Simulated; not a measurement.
# SnLiMgPd, r2SCANh: a self-consistent calculation at fixed positions

Program: an electronic-structure code (development build), plane waves with its own PAW datasets. The cell is strained, with displaced atoms. It was generated, and needn't be a real material.

## Input

Lengths are in Å, energies in eV and positions fractional. Keys for the starting density, mixing and convergence are left out.

```yaml
crystal:
  lattice:
    - [-0.08835, 3.202554, 3.223201]
    - [3.081309, -0.000558, 3.13541]
    - [3.167874, 3.201327, -0.087123]
  atoms:
    - { symbol: Sn, position: [0.004679, 0.00082, 0.978211], spin: 0.0 }
    - { symbol: Li, position: [0.76089, 0.720022, 0.755247], spin: 0.0 }
    - { symbol: Mg, position: [0.480213, 0.50475, 0.526157], spin: 0.0 }
    - { symbol: Pd, position: [0.212683, 0.268536, 0.248951], spin: 1.0 }
kpoints:
  mp_grid: { grid: [3, 3, 3], shift: [0, 0, 0] }
magnetization:
  spin_polarized: true
scf:
  occupations: { method: fermi_dirac, width: 0.0192 }
hamiltonian:
  pseudopotentials: { kind: paw }
  xc: r2scanh
basis:
  ecutwfc: 500
```

## Result

The hybrid ran on the mesh above. Its free energy and density were then corrected to a 5×5×5 mesh, by adding the change that an r2SCAN run showed between the two meshes.

- Free energy: -15157.6415 eV per cell, -3789.4104 eV per atom (its zero depends on the PAW datasets)
- Valence electrons: 45
- k-points at the start of the run: 14
- Spin: collinear, with every site's spin moment under 0.01 μB

Electrons near each atom are the smooth valence density's integral over a sphere (radii in Å: Sn 1.40, Li 1.40, Mg 1.40, Pd 1.40). The spheres may overlap, only waves up to 11 Å⁻¹ are summed, and the values aren't ionic charges.

| Atom | Electrons |
|---|---|
| Sn 1 | 12.42 |
| Li 2 | 2.93 |
| Mg 3 | 9.04 |
| Pd 4 | 17.49 |

Long-wave Fourier components of the smooth valence density, as the integral over the cell of the density times exp(-iG·r), in electrons:

| h k l | d, Å | Re | Im |
|---|---|---|---|
| 1 0 0 | 3.760 | 5.31 | -12.4 |
| 0 0 1 | 3.758 | 2.09 | -8.89 |
| 0 1 0 | 3.624 | -0.17 | -11.0 |
| 1 1 1 | 3.624 | 0.27 | 12.7 |
| 1 1 0 | 3.219 | 1.76 | -1.30 |
| 1 0 1 | 3.202 | 2.01 | -2.10 |
| 0 1 1 | 3.165 | 1.58 | 0.75 |
| 1 0 -1 | 2.321 | 22.5 | 2.72 |
| 2 1 1 | 2.271 | 22.1 | 3.90 |
| 0 1 -1 | 2.270 | 22.3 | -0.76 |
| 1 -1 0 | 2.252 | 21.7 | 3.38 |
| 1 1 2 | 2.251 | 22.0 | 1.22 |
| 1 2 1 | 2.198 | 21.7 | 0.45 |
| 2 1 0 | 1.968 | -2.87 | 3.67 |

This state isn't known to be the ground state.
